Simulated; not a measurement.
# Nd2S2, r2SCAN: a self-consistent calculation at fixed positions

Program: an electronic-structure code (development build), plane waves with its own PAW datasets. The cell is a known structure type with other elements put in, at an estimated volume. It was generated, and needn't be a real material.

## Input

Lengths are in Å, energies in eV and positions fractional. Keys for the starting density, mixing and convergence are left out.

```yaml
crystal:
  lattice:
    - [5.97545565, 2.98772783, 2.98772783]
    - [2.98772783, 5.97545565, 2.98772783]
    - [2.98772783, 2.98772783, 5.97545565]
  atoms:
    - { symbol: Nd, position: [0.0, 0.0, 0.0], spin: 4.0 }
    - { symbol: Nd, position: [0.5, 0.5, 0.5], spin: 4.0 }
    - { symbol: S, position: [0.25, 0.25, 0.25] }
    - { symbol: S, position: [0.75, 0.75, 0.75] }
kpoints:
  mp_grid: { grid: [5, 5, 5], shift: [0.0, 0.0, 0.0] }
magnetization:
  spin_polarized: true
scf:
  occupations: { method: fermi_dirac }
hamiltonian:
  pseudopotentials: { kind: paw }
  xc: r2scan
basis:
  ecutwfc: 500
```

## Result

- Free energy: -16512.1600 eV per cell, -4128.0400 eV per atom (its zero depends on the PAW datasets)
- Energy extrapolated to zero smearing: -16512.0905 eV per cell
- Valence electrons: 40
- k-points at the start of the run: 63 (the crystal's symmetry wasn't imposed)
- Spin: collinear
- Total spin moment of the cell: about 7.6 μB

Electrons near each atom are the smooth valence density's integral over a sphere (radii in Å: Nd 1.40, S 1.32). The spheres may overlap, only waves up to 11 Å⁻¹ are summed, and the values aren't ionic charges. The spin moments are the program's own, from other spheres that don't overlap.

| Atom | Electrons | Spin moment, μB |
|---|---|---|
| Nd 1 | 11.56 | 3.58 |
| Nd 2 | 11.56 | 3.57 |
| S 3 | 5.40 | -0.04 |
| S 4 | 5.40 | -0.04 |

Long-wave Fourier components of the smooth valence density, as its integral over the cell times exp(-iG·r), in electrons:

| h k l | d, Å | Re | Im |
|---|---|---|---|
| 2 2 2 | 3.450 | 8.87 | 0.00 |
| 1 0 1 | 3.450 | 8.87 | 0.00 |
| 1 1 0 | 3.450 | 8.87 | 0.00 |
| 0 1 1 | 3.450 | 8.87 | 0.00 |
| 2 1 1 | 2.988 | 18.6 | 0.00 |
| 1 1 2 | 2.988 | 18.6 | 0.00 |
| 1 2 1 | 2.988 | 18.6 | 0.00 |
| 3 2 3 | 2.113 | 9.50 | 0.00 |
| 2 3 3 | 2.113 | 9.48 | 0.00 |
| 3 3 2 | 2.113 | 9.48 | 0.00 |
| 0 1 -1 | 2.113 | 9.49 | 0.00 |
| 1 0 -1 | 2.113 | 9.47 | 0.00 |
| 1 -1 0 | 2.113 | 9.49 | 0.00 |
| 4 3 3 | 1.802 | 4.22 | 0.00 |

This state isn't known to be the ground state. An open f shell has many self-consistent states, and a run often ends in a higher one.
